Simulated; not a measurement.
# GaGe, PBE: a self-consistent calculation at fixed positions

Program: an electronic-structure code (development build), plane waves with its own PAW datasets. The cell is a known structure type with other elements put in, at an estimated volume. It was generated, and needn't be a real material.

## Input

Lengths are in Å, energies in eV and positions fractional. Keys for the starting density, mixing and convergence are left out.

```yaml
crystal:
  lattice:
    - [0.0, 2.655609, 2.655609]
    - [2.655609, 0.0, 2.655609]
    - [2.655609, 2.655609, 0.0]
  atoms:
    - { symbol: Ga, position: [0.0, 0.0, 0.0] }
    - { symbol: Ge, position: [0.25, 0.25, 0.25] }
kpoints:
  mp_grid: { grid: [6, 6, 6], shift: [0.0, 0.0, 0.0] }
magnetization:
  spin_polarized: false
scf:
  occupations: { method: gaussian, width: 0.0216 }
  lower_state_search: "off"
hamiltonian:
  pseudopotentials: { kind: paw }
  xc: pbe
basis:
  ecutwfc: 420
```

## Result

- Free energy: -8077.0275 eV per cell, -4038.5137 eV per atom (its zero depends on the PAW datasets)
- Energy extrapolated to zero smearing: -8077.0269 eV per cell
- Valence electrons: 27
- k-points at the start of the run: 16
- Spin: not polarised

Electrons near each atom are the smooth valence density's integral over a sphere (radii in Å: Ga 1.40, Ge 1.40). The spheres may overlap, only waves up to 11 Å⁻¹ are summed, and the values aren't ionic charges.

| Atom | Electrons |
|---|---|
| Ga 1 | 12.56 |
| Ge 2 | 13.36 |

Long-wave Fourier components of the smooth valence density, as its integral over the cell times exp(-iG·r), in electrons:

| h k l | d, Å | Re | Im |
|---|---|---|---|
| 0 1 0 | 3.066 | 9.19 | -9.81 |
| 1 0 0 | 3.066 | 9.19 | -9.81 |
| 1 1 1 | 3.066 | 9.19 | 9.81 |
| 0 0 1 | 3.066 | 9.19 | -9.81 |
| 0 1 1 | 2.656 | -0.53 | 0.00 |
| 1 0 1 | 2.656 | -0.53 | 0.00 |
| 1 1 0 | 2.656 | -0.53 | 0.00 |
| 0 1 -1 | 1.878 | 13.5 | 0.00 |
| 1 0 -1 | 1.878 | 13.5 | 0.00 |
| 1 1 2 | 1.878 | 13.5 | 0.00 |
| 1 2 1 | 1.878 | 13.5 | 0.00 |
| 1 -1 0 | 1.878 | 13.5 | 0.00 |
| 2 1 1 | 1.878 | 13.5 | 0.00 |
| 0 2 1 | 1.601 | 5.65 | 5.95 |

This state isn't known to be the ground state.
